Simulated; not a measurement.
# KClO3, PBE: a self-consistent calculation at fixed positions

Program: an electronic-structure code (development build), plane waves with its own PAW datasets. The cell is a known structure type with other elements put in, at an estimated volume. It was generated, and needn't be a real material.

## Input

Lengths are in Å, energies in eV and positions fractional. Keys for the starting density, mixing and convergence are left out.

```yaml
crystal:
  lattice:
    - [2.989543, 1.72601, 2.706495]
    - [-2.989543, 1.72601, 2.706495]
    - [0.0, -3.452031, 2.706495]
  atoms:
    - { symbol: K, position: [0.0, 0.0, 0.0] }
    - { symbol: Cl, position: [0.483, 0.483, 0.483] }
    - { symbol: O, position: [0.544, 0.116, 0.544] }
    - { symbol: O, position: [0.544, 0.544, 0.116] }
    - { symbol: O, position: [0.116, 0.544, 0.544] }
kpoints:
  mp_grid: { grid: [4, 4, 4], shift: [0.0, 0.0, 0.0] }
magnetization:
  spin_polarized: false
scf:
  occupations: { method: fermi_dirac }
  lower_state_search: "off"
hamiltonian:
  pseudopotentials: { kind: paw }
  xc: pbe
basis:
  ecutwfc: 420
```

## Result

- Free energy: -4315.1701 eV per cell, -863.0340 eV per atom (its zero depends on the PAW datasets)
- Energy extrapolated to zero smearing: -4315.1701 eV per cell
- Valence electrons: 34
- k-points at the start of the run: 13
- Spin: not polarised

Electrons near each atom are the smooth valence density's integral over a sphere (radii in Å: K 1.40, Cl 1.28, O 0.95). The spheres may overlap, only waves up to 11 Å⁻¹ are summed, and the values aren't ionic charges.

| Atom | Electrons |
|---|---|
| K 1 | 7.81 |
| Cl 2 | 7.58 |
| O 3 | 5.66 |
| O 4 | 5.66 |
| O 5 | 5.66 |

Long-wave Fourier components of the smooth valence density, as the integral over the cell of the density times exp(-iG·r), in electrons:

| h k l | d, Å | Re | Im |
|---|---|---|---|
| 0 0 1 | 4.366 | -4.22 | -1.10 |
| 1 0 0 | 4.366 | -4.22 | -1.10 |
| 0 1 0 | 4.366 | -4.22 | -1.10 |
| 1 0 1 | 3.195 | 7.63 | 6.04 |
| 0 1 1 | 3.195 | 7.63 | 6.04 |
| 1 1 0 | 3.195 | 7.63 | 6.04 |
| 1 0 -1 | 2.990 | 4.53 | 0.00 |
| 0 1 -1 | 2.990 | 4.53 | 0.00 |
| 1 -1 0 | 2.990 | 4.53 | 0.00 |
| 1 1 1 | 2.707 | 5.51 | -12.5 |
| 1 1 -1 | 2.467 | 11.2 | -4.59 |
| 1 -1 1 | 2.467 | 11.2 | -4.59 |
| 1 -1 -1 | 2.467 | 11.2 | 4.59 |
| 0 0 2 | 2.183 | 11.1 | -6.60 |

This state isn't known to be the ground state.
